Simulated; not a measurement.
# S4Na4Cu2, r2SCAN: a self-consistent calculation at fixed positions

Program: an electronic-structure code (development build), plane waves with its own PAW datasets. The cell is a known structure type with other elements put in, at an estimated volume. It was generated, and needn't be a real material.

## Input

Lengths are in Å, energies in eV and positions fractional. Keys for the starting density, mixing and convergence are left out.

```yaml
crystal:
  lattice:
    - [0.0, 0.0, 5.59277168]
    - [6.32485224, 0.0, 0.0]
    - [3.16242561, 5.83709477, -2.79638635]
  atoms:
    - { symbol: S, position: [0.8996, 0.2877, 0.7992] }
    - { symbol: S, position: [0.1004, 0.7123, 0.2008] }
    - { symbol: S, position: [0.6004, 0.0869, 0.2008] }
    - { symbol: S, position: [0.3996, 0.9131, 0.7992] }
    - { symbol: Na, position: [0.14885, 0.19605, 0.2977] }
    - { symbol: Na, position: [0.85115, 0.80395, 0.7023] }
    - { symbol: Na, position: [0.35115, 0.49375, 0.7023] }
    - { symbol: Na, position: [0.64885, 0.50625, 0.2977] }
    - { symbol: Cu, position: [0.25, 0.0, 0.0] }
    - { symbol: Cu, position: [0.75, 0.0, 0.0] }
kpoints:
  mp_grid: { grid: [4, 3, 3], shift: [0.5, 0.0, 0.0] }
magnetization:
  spin_polarized: false
scf:
  occupations: { method: fermi_dirac }
  lower_state_search: "off"
hamiltonian:
  pseudopotentials: { kind: paw }
  xc: r2scan
basis:
  ecutwfc: 500
```

## Result

- Free energy: -22847.9778 eV per cell, -2284.7978 eV per atom (its zero depends on the PAW datasets)
- Energy extrapolated to zero smearing: -22847.8623 eV per cell
- Valence electrons: 98
- k-points at the start of the run: 12
- Spin: not polarised

Electrons near each atom are the smooth valence density's integral over a sphere (radii in Å: S 1.32, Na 1.40, Cu 1.40). The spheres may overlap, only waves up to 11 Å⁻¹ are summed, and the values aren't ionic charges.

| Atom | Electrons |
|---|---|
| S 1 | 5.48 |
| S 2 | 5.48 |
| S 3 | 5.48 |
| S 4 | 5.48 |
| Na 5 | 8.21 |
| Na 6 | 8.21 |
| Na 7 | 8.21 |
| Na 8 | 8.21 |
| Cu 9 | 19.27 |
| Cu 10 | 19.27 |

Long-wave Fourier components of the smooth valence density, as its integral over the cell times exp(-iG·r), in electrons:

| h k l | d, Å | Re | Im |
|---|---|---|---|
| 0 0 1 | 5.837 | 31.6 | 0.00 |
| 0 1 1 | 5.561 | 30.1 | 0.00 |
| 0 1 0 | 5.561 | 30.1 | 0.00 |
| 1 1 1 | 3.404 | -10.6 | 0.00 |
| 1 -1 0 | 3.404 | 10.6 | 0.00 |
| 1 -1 -2 | 3.404 | -10.6 | 0.00 |
| 1 1 -1 | 3.404 | 10.6 | 0.00 |
| 0 1 2 | 3.314 | 43.1 | 0.00 |
| 0 1 -1 | 3.314 | 43.1 | 0.00 |
| 0 2 1 | 3.162 | 11.4 | 0.00 |
| 0 0 2 | 2.918 | -1.23 | 0.00 |
| 2 0 -1 | 2.796 | 7.11 | 0.00 |
| 0 2 2 | 2.781 | 28.8 | 0.00 |
| 0 2 0 | 2.781 | 28.8 | 0.00 |

This state isn't known to be the ground state.
